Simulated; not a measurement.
# CoF, a composed functional: a self-consistent calculation at fixed positions

Program: an electronic-structure code (development build), plane waves with its own PAW datasets. The cell is a known structure type with other elements put in, then strained and with its atoms displaced. It was generated, and needn't be a real material.

## Input

Lengths are in Å, energies in eV and positions fractional. Keys for the starting density, mixing and convergence are left out.

```yaml
crystal:
  lattice:
    - [-0.078194, 2.344717, 2.275843]
    - [2.230422, -0.042063, 2.239712]
    - [2.1769, 2.255063, 0.01146]
  atoms:
    - { symbol: Co, position: [0.055557, 0.938283, 0.991624], spin: 3.0 }
    - { symbol: F, position: [0.483999, 0.498671, 0.583967], spin: 0.0 }
kpoints:
  mp_grid: { grid: [7, 7, 7], shift: [0, 0, 0] }
magnetization:
  spin_polarized: true
scf:
  occupations: { method: fermi_dirac, width: 0.0284 }
hamiltonian:
  pseudopotentials: { kind: paw }
  xc: { exchange: pbesol, correlation: pbesol, exx: { coeff: 0.281 } }
basis:
  ecutwfc: 420
```

## Result

- Free energy: -5903.7924 eV per cell, -2951.8962 eV per atom (its zero depends on the PAW datasets)
- Energy extrapolated to zero smearing: -5903.7924 eV per cell
- Valence electrons: 24
- k-points at the start of the run: 172
- Spin: collinear
- Total spin moment of the cell: about 2.1 μB

Electrons near each atom are the smooth valence density's integral over a sphere (radii in Å: Co 1.39, F 0.96). The spheres may overlap, only waves up to 11 Å⁻¹ are summed, and the values aren't ionic charges. The spin moments are the program's own, from other spheres that don't overlap.

| Atom | Electrons | Spin moment, μB |
|---|---|---|
| Co 1 | 16.34 | 1.83 |
| F 2 | 6.75 | 0.04 |

Long-wave Fourier components of the smooth valence density, as its integral over the cell times exp(-iG·r), in electrons:

| h k l | d, Å | Re | Im |
|---|---|---|---|
| 1 0 0 | 2.700 | 6.16 | -4.64 |
| 0 1 0 | 2.644 | 5.91 | 4.46 |
| 1 1 1 | 2.580 | 7.07 | 3.11 |
| 0 0 1 | 2.563 | 7.32 | 3.13 |
| 1 0 1 | 2.318 | 14.6 | -5.08 |
| 1 1 0 | 2.252 | 15.1 | 0.90 |
| 0 1 1 | 2.240 | 13.5 | 2.34 |
| 1 -1 0 | 1.659 | 9.19 | -5.24 |
| 2 1 1 | 1.632 | 10.7 | -3.00 |
| 0 1 -1 | 1.599 | 9.95 | 4.09 |
| 1 0 -1 | 1.596 | 9.60 | -1.34 |
| 1 2 1 | 1.580 | 9.53 | 2.43 |
| 1 1 2 | 1.566 | 9.23 | -1.21 |
| 2 0 1 | 1.422 | 3.11 | -3.29 |

This state isn't known to be the ground state.
